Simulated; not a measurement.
# F6Ti2, r2SCAN +U: a self-consistent calculation at fixed positions

Program: an electronic-structure code (development build), plane waves with its own PAW datasets. The cell matches entry 1540115 of the Crystallography Open Database, at 0.960 times its volume per atom.

## Input

Lengths are in Å, energies in eV and positions fractional. Keys for the starting density, mixing and convergence are left out.

```yaml
crystal:
  lattice:
    - [2.68042603, 1.54754178, 4.48632224]
    - [-2.68042603, 1.54754178, 4.48632224]
    - [0.0, -3.09509343, 4.48632224]
  atoms:
    - { symbol: F, position: [0.8103, 0.6897, 0.25] }
    - { symbol: F, position: [0.25, 0.8103, 0.6897] }
    - { symbol: F, position: [0.6897, 0.25, 0.8103] }
    - { symbol: F, position: [0.1897, 0.3103, 0.75] }
    - { symbol: F, position: [0.75, 0.1897, 0.3103] }
    - { symbol: F, position: [0.3103, 0.75, 0.1897] }
    - { symbol: Ti, position: [0.0, 0.0, 0.0] }
    - { symbol: Ti, position: [0.5, 0.5, 0.5] }
kpoints:
  mp_grid: { grid: [4, 4, 4], shift: [0.5, 0.5, 0.5] }
magnetization:
  spin_polarized: true
scf:
  occupations: { method: cold, width: 0.0616 }
hamiltonian:
  pseudopotentials: { kind: paw }
  xc: r2scan
  hubbard:
    projectors: all-electron-ortho-atomic
    sites: [{ species: Ti, l: d, u_eff: 6.34 }]
basis:
  ecutwfc: 500
```

## Result

- Free energy: -9872.8635 eV per cell, -1234.1079 eV per atom (its zero depends on the PAW datasets)
- Energy extrapolated to zero smearing: -9872.8635 eV per cell
- Valence electrons: 66
- k-points at the start of the run: 32 (the crystal's symmetry wasn't imposed)
- Spin: collinear
- Total spin moment of the cell: about 2.0 μB

Electrons near each atom are the smooth valence density's integral over a sphere (radii in Å: F 0.96, Ti 1.40). The spheres may overlap, only waves up to 11 Å⁻¹ are summed, and the values aren't ionic charges. The spin moments are the program's own, from other spheres that don't overlap.

| Atom | Electrons | Spin moment, μB |
|---|---|---|
| F 1 | 6.84 | 0.00 |
| F 2 | 6.84 | 0.01 |
| F 3 | 6.84 | 0.00 |
| F 4 | 6.84 | 0.00 |
| F 5 | 6.84 | 0.01 |
| F 6 | 6.84 | 0.00 |
| Ti 7 | 11.63 | 0.73 |
| Ti 8 | 11.63 | 0.73 |

Long-wave Fourier components of the smooth valence density, as its integral over the cell times exp(-iG·r), in electrons:

| h k l | d, Å | Re | Im |
|---|---|---|---|
| 0 0 1 | 4.389 | 0.04 | 0.00 |
| 0 1 0 | 4.389 | -0.04 | 0.00 |
| 0 1 1 | 3.821 | 26.9 | 0.00 |
| 1 0 1 | 3.821 | 26.9 | 0.00 |
| 1 1 0 | 3.821 | 26.9 | 0.00 |
| 1 1 2 | 2.724 | 4.27 | 0.00 |
| 1 2 1 | 2.724 | 4.27 | 0.00 |
| 2 1 1 | 2.724 | 4.21 | 0.00 |
| 0 1 -1 | 2.680 | 1.26 | 0.00 |
| 1 0 -1 | 2.680 | 1.16 | 0.00 |
| 1 -1 0 | 2.680 | 1.16 | 0.00 |
| 2 1 2 | 2.329 | 0.20 | 0.00 |
| 2 2 1 | 2.329 | -0.20 | 0.00 |
| 0 1 2 | 2.301 | 13.3 | 0.00 |

This state isn't known to be the ground state.
